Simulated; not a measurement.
# Se8La4Cu4, PBE: a self-consistent calculation at fixed positions

Program: an electronic-structure code (development build), plane waves with its own PAW datasets. The cell is strained, with displaced atoms. It was generated, and needn't be a real material.

## Input

Lengths are in Å, energies in eV and positions fractional. Keys for the starting density, mixing and convergence are left out.

```yaml
crystal:
  lattice:
    - [7.020942, 0.075464, -0.020857]
    - [0.083964, 7.870512, 0.0388]
    - [-1.000241, 0.026036, 7.315364]
  atoms:
    - { symbol: Se, position: [0.581352, 0.274466, 0.000167] }
    - { symbol: Se, position: [0.426546, 0.769869, 0.480072] }
    - { symbol: Se, position: [0.408192, 0.725449, 0.998004] }
    - { symbol: Se, position: [0.589989, 0.214215, 0.497226] }
    - { symbol: La, position: [0.30216, 0.046408, 0.207348] }
    - { symbol: La, position: [0.692185, 0.565977, 0.294918] }
    - { symbol: La, position: [0.68123, 0.948089, 0.800482] }
    - { symbol: La, position: [0.326954, 0.452764, 0.68679] }
    - { symbol: Se, position: [0.103104, 0.399533, 0.28427] }
    - { symbol: Se, position: [0.918175, 0.896873, 0.224352] }
    - { symbol: Se, position: [0.911021, 0.617442, 0.723498] }
    - { symbol: Se, position: [0.101182, 0.1107, 0.781397] }
    - { symbol: Cu, position: [0.070588, 0.658869, 0.045301] }
    - { symbol: Cu, position: [0.921226, 0.164139, 0.449313] }
    - { symbol: Cu, position: [0.935524, 0.337266, 0.92875] }
    - { symbol: Cu, position: [0.073957, 0.83034, 0.53994] }
kpoints:
  mp_grid: { grid: [3, 3, 3], shift: [0.5, 0.0, 0.0] }
magnetization:
  spin_polarized: false
scf:
  occupations: { method: fermi_dirac }
  lower_state_search: "off"
hamiltonian:
  pseudopotentials: { kind: paw }
  xc: pbe
basis:
  ecutwfc: 420
```

## Result

- Free energy: -95274.2105 eV per cell, -5954.6382 eV per atom (its zero depends on the PAW datasets)
- Energy extrapolated to zero smearing: -95274.2097 eV per cell
- Valence electrons: 248
- k-points at the start of the run: 14
- Spin: not polarised

Electrons near each atom are the smooth valence density's integral over a sphere (radii in Å: Se 1.40, La 1.40, Cu 1.40). The spheres may overlap, only waves up to 11 Å⁻¹ are summed, and the values aren't ionic charges.

| Atom | Electrons |
|---|---|
| Se 1 | 15.06 |
| Se 2 | 15.14 |
| Se 3 | 15.11 |
| Se 4 | 15.12 |
| La 5 | 8.14 |
| La 6 | 8.14 |
| La 7 | 8.12 |
| La 8 | 8.13 |
| Se 9 | 15.02 |
| Se 10 | 15.09 |
| Se 11 | 15.08 |
| Se 12 | 15.03 |
| Cu 13 | 18.38 |
| Cu 14 | 18.35 |
| Cu 15 | 18.30 |
| Cu 16 | 18.34 |

Long-wave Fourier components of the smooth valence density, as the integral over the cell of the density times exp(-iG·r), in electrons:

| h k l | d, Å | Re | Im |
|---|---|---|---|
| 0 1 0 | 7.869 | 0.00 | 2.27 |
| 0 0 1 | 7.312 | -2.02 | -0.82 |
| 1 0 0 | 6.952 | 48.9 | -2.15 |
| 1 0 -1 | 5.428 | 2.68 | -4.18 |
| 0 1 1 | 5.383 | -22.1 | -2.21 |
| 0 1 -1 | 5.330 | -29.6 | 2.02 |
| 1 1 0 | 5.269 | 24.4 | 2.75 |
| 1 -1 0 | 5.153 | -26.2 | 1.21 |
| 1 0 1 | 4.722 | -1.68 | -0.73 |
| 1 1 -1 | 4.489 | -25.2 | 2.01 |
| 1 -1 -1 | 4.447 | -22.7 | -1.00 |
| 1 1 1 | 4.089 | -11.4 | -4.29 |
| 1 -1 1 | 4.011 | -10.9 | -3.50 |
| 0 2 0 | 3.934 | -49.4 | -4.80 |

This state isn't known to be the ground state.
